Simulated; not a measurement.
# AgDy, PBEsol: a self-consistent calculation at fixed positions

Program: an electronic-structure code (development build), plane waves with its own PAW datasets. The cell is a known structure type with other elements put in, then strained and with its atoms displaced. It was generated, and needn't be a real material.

## Input

Lengths are in Å, energies in eV and positions fractional. Keys for the starting density, mixing and convergence are left out.

```yaml
crystal:
  lattice:
    - [3.626968, 0.021624, 0.006264]
    - [0.021624, 3.673014, -0.115744]
    - [0.006264, -0.115744, 3.663916]
  atoms:
    - { symbol: Ag, position: [0.999299, 0.025729, 0.017393] }
    - { symbol: Dy, position: [0.462335, 0.491215, 0.521955] }
kpoints:
  mp_grid: { grid: [5, 5, 5], shift: [0.0, 0.5, 0.0] }
magnetization:
  spin_polarized: false
scf:
  occupations: { method: fermi_dirac }
  lower_state_search: "off"
hamiltonian:
  pseudopotentials: { kind: paw }
  xc: pbesol
basis:
  ecutwfc: 420
```

## Result

- Free energy: -18015.8740 eV per cell, -9007.9370 eV per atom (its zero depends on the PAW datasets)
- Energy extrapolated to zero smearing: -18015.4777 eV per cell
- Valence electrons: 39
- k-points at the start of the run: 63
- Spin: not polarised

Electrons near each atom are the smooth valence density's integral over a sphere (radii in Å: Ag 1.40, Dy 1.40). The spheres may overlap, only waves up to 11 Å⁻¹ are summed, and the values aren't ionic charges.

| Atom | Electrons |
|---|---|
| Ag 1 | 18.11 |
| Dy 2 | 17.88 |

Long-wave Fourier components of the smooth valence density, as its integral over the cell times exp(-iG·r), in electrons:

| h k l | d, Å | Re | Im |
|---|---|---|---|
| 0 1 0 | 3.667 | -0.17 | -3.11 |
| 0 0 1 | 3.658 | 0.04 | 0.41 |
| 1 0 0 | 3.627 | 0.40 | -3.29 |
| 0 1 -1 | 2.676 | 22.9 | 1.63 |
| 1 1 0 | 2.594 | 21.9 | 1.51 |
| 1 0 1 | 2.581 | 22.3 | -0.05 |
| 1 0 -1 | 2.571 | 21.5 | 5.37 |
| 1 -1 0 | 2.563 | 21.9 | 3.85 |
| 0 1 1 | 2.512 | 21.4 | -3.81 |
| 1 1 -1 | 2.159 | 0.40 | -4.44 |
| 1 -1 1 | 2.147 | -0.47 | 0.10 |
| 1 1 1 | 2.076 | -0.69 | -3.69 |
| 1 -1 -1 | 2.054 | -0.35 | -0.51 |
| 0 2 0 | 1.834 | 14.6 | -1.48 |

This state isn't known to be the ground state.
